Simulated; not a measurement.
# C4H4Ge, LC-ωPBE: a self-consistent calculation at fixed positions

Program: an electronic-structure code (development build), plane waves with its own PAW datasets. The cell is a crystal's, with a point defect. It was generated, and needn't be a real material.

## Input

Lengths are in Å, energies in eV and positions fractional. Keys for the starting density, mixing and convergence are left out.

```yaml
crystal:
  lattice:
    - [-6.942422, 0.023568, 0.09404]
    - [-0.030865, -3.435298, 3.013968]
    - [-0.053768, 3.450321, 3.030189]
  atoms:
    - { symbol: C, position: [0.940564, 0.922176, 0.059421] }
    - { symbol: C, position: [0.054396, 0.043849, 0.927927] }
    - { symbol: C, position: [0.434014, 0.569829, 0.418795] }
    - { symbol: C, position: [0.56972, 0.417418, 0.569877] }
    - { symbol: H, position: [0.826999, 0.800707, 0.211609] }
    - { symbol: H, position: [0.19166, 0.201718, 0.788978] }
    - { symbol: H, position: [0.323061, 0.705202, 0.280171] }
    - { symbol: H, position: [0.66325, 0.277066, 0.722191] }
    - { symbol: Ge, position: [0.09233, 0.609416, 0.642854] }
kpoints:
  mp_grid: { grid: [2, 2, 2], shift: [0, 0, 0] }
magnetization:
  spin_polarized: false
scf:
  occupations: { method: fermi_dirac }
hamiltonian:
  pseudopotentials: { kind: paw }
  xc: lc_wpbe
total_charge: 1
basis:
  ecutwfc: 420
```

## Result

The hybrid ran on the mesh above. Its free energy and density were then corrected to a 3×4×4 mesh, by adding the change that a PBE run showed between the two meshes.

- Free energy: -5354.3086 eV per cell, -594.9232 eV per atom (its zero depends on the PAW datasets)
- Valence electrons: 33
- k-points at the start of the run: 8
- Spin: not polarised

Electrons near each atom are the smooth valence density's integral over a sphere (radii in Å: C 1.06, H 0.66, Ge 1.40). The spheres may overlap, only waves up to 11 Å⁻¹ are summed, and the values aren't ionic charges.

| Atom | Electrons |
|---|---|
| C 1 | 4.44 |
| C 2 | 4.39 |
| C 3 | 3.85 |
| C 4 | 3.80 |
| H 5 | 0.65 |
| H 6 | 0.53 |
| H 7 | 0.66 |
| H 8 | 0.67 |
| Ge 9 | 12.35 |

Long-wave Fourier components of the smooth valence density, as its integral over the cell times exp(-iG·r), in electrons:

| h k l | d, Å | Re | Im |
|---|---|---|---|
| 1 0 0 | 6.940 | 10.6 | -6.84 |
| 0 0 1 | 4.552 | -6.84 | 8.90 |
| 0 1 0 | 4.531 | -8.38 | 7.58 |
| 1 0 1 | 3.851 | 8.50 | 11.1 |
| 1 1 0 | 3.823 | 6.84 | 11.1 |
| 1 -1 0 | 3.766 | -1.13 | -1.83 |
| 1 0 -1 | 3.763 | -0.31 | -3.51 |
| 2 0 0 | 3.470 | 10.4 | -9.39 |
| 0 1 -1 | 3.443 | 14.6 | 2.30 |
| 1 -1 1 | 3.092 | 11.2 | -7.14 |
| 1 1 -1 | 3.076 | 6.00 | -3.23 |
| 0 1 1 | 3.021 | 11.1 | -8.51 |
| 1 1 1 | 2.798 | -4.81 | -7.33 |
| 2 0 1 | 2.794 | 8.94 | 8.46 |

This state isn't known to be the ground state.
